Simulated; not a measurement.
# Pt, a composed functional: a self-consistent calculation at fixed positions

Program: an electronic-structure code (development build), plane waves with its own PAW datasets. The system is an isolated atom, molecule or cluster in a periodic box.

## Input

Lengths are in Å, energies in eV and positions fractional. Keys for the starting density, mixing and convergence are left out.

```yaml
crystal:
  lattice:
    - [8.529706, 0.0, 0.0]
    - [0.0, 9.460347, 0.0]
    - [0.0, 0.0, 10.618085]
  atoms:
    - { symbol: Pt, position: [0.824342, 0.778962, 0.923114] }
kpoints:
  mp_grid: { grid: [1, 1, 1], shift: [0.0, 0.0, 0.0] }
magnetization:
  spin_polarized: false
scf:
  occupations: { method: fermi_dirac }
  lower_state_search: "off"
hamiltonian:
  pseudopotentials: { kind: paw }
  xc: { exchange: pbe, correlation: pbe }
basis:
  ecutwfc: 420
```

## Result

- Free energy: -12517.4087 eV per cell, -12517.4087 eV per atom (its zero depends on the PAW datasets)
- Energy extrapolated to zero smearing: -12517.2034 eV per cell
- Valence electrons: 18
- k-points at the start of the run: 1
- Spin: not polarised

Electrons near each atom are the smooth valence density's integral over a sphere (radii in Å: Pt 1.40). The spheres may overlap, only waves up to 11 Å⁻¹ are summed, and the values aren't ionic charges.

| Atom | Electrons |
|---|---|
| Pt 1 | 16.48 |

Long-wave Fourier components of the smooth valence density, as its integral over the cell times exp(-iG·r), in electrons:

| h k l | d, Å | Re | Im |
|---|---|---|---|
| 0 0 1 | 10.618 | 15.2 | 7.99 |
| 0 1 0 | 9.460 | 3.07 | 16.7 |
| 1 0 0 | 8.530 | 7.56 | 15.0 |
| 0 1 1 | 7.064 | -4.82 | 15.5 |
| 0 1 -1 | 7.064 | 10.0 | 12.8 |
| 1 0 1 | 6.650 | -0.26 | 16.1 |
| 1 0 -1 | 6.650 | 13.1 | 9.34 |
| 1 1 0 | 6.335 | -12.7 | 9.60 |
| 1 -1 0 | 6.335 | 15.2 | -4.47 |
| 1 1 1 | 5.440 | -15.0 | 2.52 |
| 1 1 -1 | 5.440 | -6.47 | 13.8 |
| 1 -1 1 | 5.440 | 14.9 | 3.00 |
| 1 -1 -1 | 5.440 | 11.0 | -10.6 |
| 0 0 2 | 5.309 | 8.59 | 12.4 |

This state isn't known to be the ground state.
